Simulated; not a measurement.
# Pt2F8, HSE06: a self-consistent calculation at fixed positions

Program: an electronic-structure code (development build), plane waves with its own PAW datasets. The cell is strained, with displaced atoms. It was generated, and needn't be a real material.

## Input

Lengths are in Å, energies in eV and positions fractional. Keys for the starting density, mixing and convergence are left out.

```yaml
crystal:
  lattice:
    - [-0.020016, 4.608939, 2.83192]
    - [-0.001685, -4.614016, 2.840174]
    - [4.720595, -0.006929, -2.854263]
  atoms:
    - { symbol: Pt, position: [0.006154, 0.012325, 0.991819] }
    - { symbol: Pt, position: [0.727315, 0.238566, 0.495658] }
    - { symbol: F, position: [0.283643, 0.000598, 0.344663] }
    - { symbol: F, position: [0.665756, 0.947827, 0.703739] }
    - { symbol: F, position: [0.762306, 0.9936, 0.20823] }
    - { symbol: F, position: [0.732563, 0.532362, 0.833324] }
    - { symbol: F, position: [0.779647, 0.493706, 0.327297] }
    - { symbol: F, position: [0.189497, 0.474417, 0.721402] }
    - { symbol: F, position: [0.182498, 0.406671, 0.174729] }
    - { symbol: F, position: [0.25837, 0.012116, 0.811385] }
kpoints:
  mp_grid: { grid: [3, 3, 2], shift: [0, 0, 0] }
magnetization:
  spin_polarized: false
scf:
  occupations: { method: fermi_dirac, width: 0.086 }
hamiltonian:
  pseudopotentials: { kind: paw }
  xc: hse06
basis:
  ecutwfc: 420
```

## Result

The hybrid ran on the mesh above. Its free energy and density were then corrected to a 4×4×4 mesh, by adding the change that a PBE run showed between the two meshes.

- Free energy: -31503.7021 eV per cell, -3150.3702 eV per atom (its zero depends on the PAW datasets)
- Valence electrons: 92
- k-points at the start of the run: 10
- Spin: not polarised

Electrons near each atom are the smooth valence density's integral over a sphere (radii in Å: Pt 1.40, F 0.96). The spheres may overlap, only waves up to 11 Å⁻¹ are summed, and the values aren't ionic charges.

| Atom | Electrons |
|---|---|
| Pt 1 | 17.79 |
| Pt 2 | 17.46 |
| F 3 | 6.75 |
| F 4 | 6.75 |
| F 5 | 6.82 |
| F 6 | 6.70 |
| F 7 | 6.75 |
| F 8 | 6.67 |
| F 9 | 6.88 |
| F 10 | 6.71 |

Long-wave Fourier components of the smooth valence density, as the integral over the cell of the density times exp(-iG·r), in electrons:

| h k l | d, Å | Re | Im |
|---|---|---|---|
| 0 0 1 | 4.710 | 0.64 | 1.48 |
| 1 -1 0 | 4.611 | -1.48 | -0.25 |
| 1 0 -1 | 4.311 | 13.9 | -10.5 |
| 0 1 -1 | 4.309 | 14.7 | 11.3 |
| 0 1 0 | 4.294 | 14.9 | -16.1 |
| 1 0 0 | 4.281 | 12.6 | 12.6 |
| 1 -1 -1 | 3.302 | 25.9 | 2.63 |
| 1 -1 1 | 3.288 | 25.9 | 4.40 |
| 1 1 -1 | 2.836 | -0.22 | 0.16 |
| 1 0 -2 | 2.643 | 8.42 | 9.29 |
| 0 1 -2 | 2.639 | 9.93 | -10.1 |
| 0 1 1 | 2.628 | 2.51 | 7.14 |
| 1 0 1 | 2.622 | 13.9 | -12.5 |
| 2 -1 -1 | 2.601 | 9.07 | 10.8 |

This state isn't known to be the ground state.
